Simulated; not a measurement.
# ZnNa4P2, a composed functional: a self-consistent calculation at fixed positions

Program: an electronic-structure code (development build), plane waves with its own PAW datasets. The cell is a known structure type with other elements put in, then strained and with its atoms displaced. It was generated, and needn't be a real material.

## Input

Lengths are in Å, energies in eV and positions fractional. Keys for the starting density, mixing and convergence are left out.

```yaml
crystal:
  lattice:
    - [2.831208, 4.937529, 0.002821]
    - [-2.847067, 4.946685, -0.008566]
    - [-2.823751, 1.646692, 8.939164]
  atoms:
    - { symbol: Zn, position: [0.067377, 0.008496, 0.988832] }
    - { symbol: Na, position: [0.354634, 0.246176, 0.159275] }
    - { symbol: Na, position: [0.618711, 0.697408, 0.845388] }
    - { symbol: P, position: [0.128561, 0.754768, 0.294007] }
    - { symbol: P, position: [0.909148, 0.152193, 0.752747] }
    - { symbol: Na, position: [0.177422, 0.641022, 0.603534] }
    - { symbol: Na, position: [0.794196, 0.406853, 0.364935] }
kpoints:
  mp_grid: { grid: [4, 4, 2], shift: [0.5, 0.5, 0.5] }
magnetization:
  spin_polarized: false
scf:
  occupations: { method: fermi_dirac }
  lower_state_search: "off"
hamiltonian:
  pseudopotentials: { kind: paw }
  xc: { exchange: r2scan, correlation: pbesol }
basis:
  ecutwfc: 500
```

## Result

- Free energy: -10816.9980 eV per cell, -1545.2854 eV per atom (its zero depends on the PAW datasets)
- Energy extrapolated to zero smearing: -10816.9975 eV per cell
- Valence electrons: 58
- k-points at the start of the run: 16
- Spin: not polarised

Electrons near each atom are the smooth valence density's integral over a sphere (radii in Å: Zn 1.40, Na 1.40, P 1.39). The spheres may overlap, only waves up to 11 Å⁻¹ are summed, and the values aren't ionic charges.

| Atom | Electrons |
|---|---|
| Zn 1 | 11.18 |
| Na 2 | 8.12 |
| Na 3 | 8.14 |
| P 4 | 4.14 |
| P 5 | 4.35 |
| Na 6 | 8.14 |
| Na 7 | 8.12 |

Long-wave Fourier components of the smooth valence density, as its integral over the cell times exp(-iG·r), in electrons:

| h k l | d, Å | Re | Im |
|---|---|---|---|
| 0 0 1 | 8.946 | 7.13 | -0.45 |
| 1 1 0 | 4.861 | 11.5 | -6.45 |
| 0 1 1 | 4.846 | 4.37 | -1.20 |
| 1 0 0 | 4.839 | 10.1 | -5.27 |
| 1 1 1 | 4.636 | 3.06 | -3.29 |
| 0 1 0 | 4.634 | -1.16 | 1.39 |
| 1 0 -1 | 4.612 | 2.64 | -4.16 |
| 0 0 2 | 4.473 | -1.50 | 3.83 |
| 1 1 -1 | 3.981 | -4.03 | -10.9 |
| 1 0 1 | 3.971 | -4.13 | -2.07 |
| 0 1 2 | 3.965 | 3.07 | -0.52 |
| 0 1 -1 | 3.638 | 28.6 | -4.83 |
| 1 1 2 | 3.634 | 30.6 | 2.62 |
| 1 0 -2 | 3.620 | 30.0 | -5.67 |

This state isn't known to be the ground state.
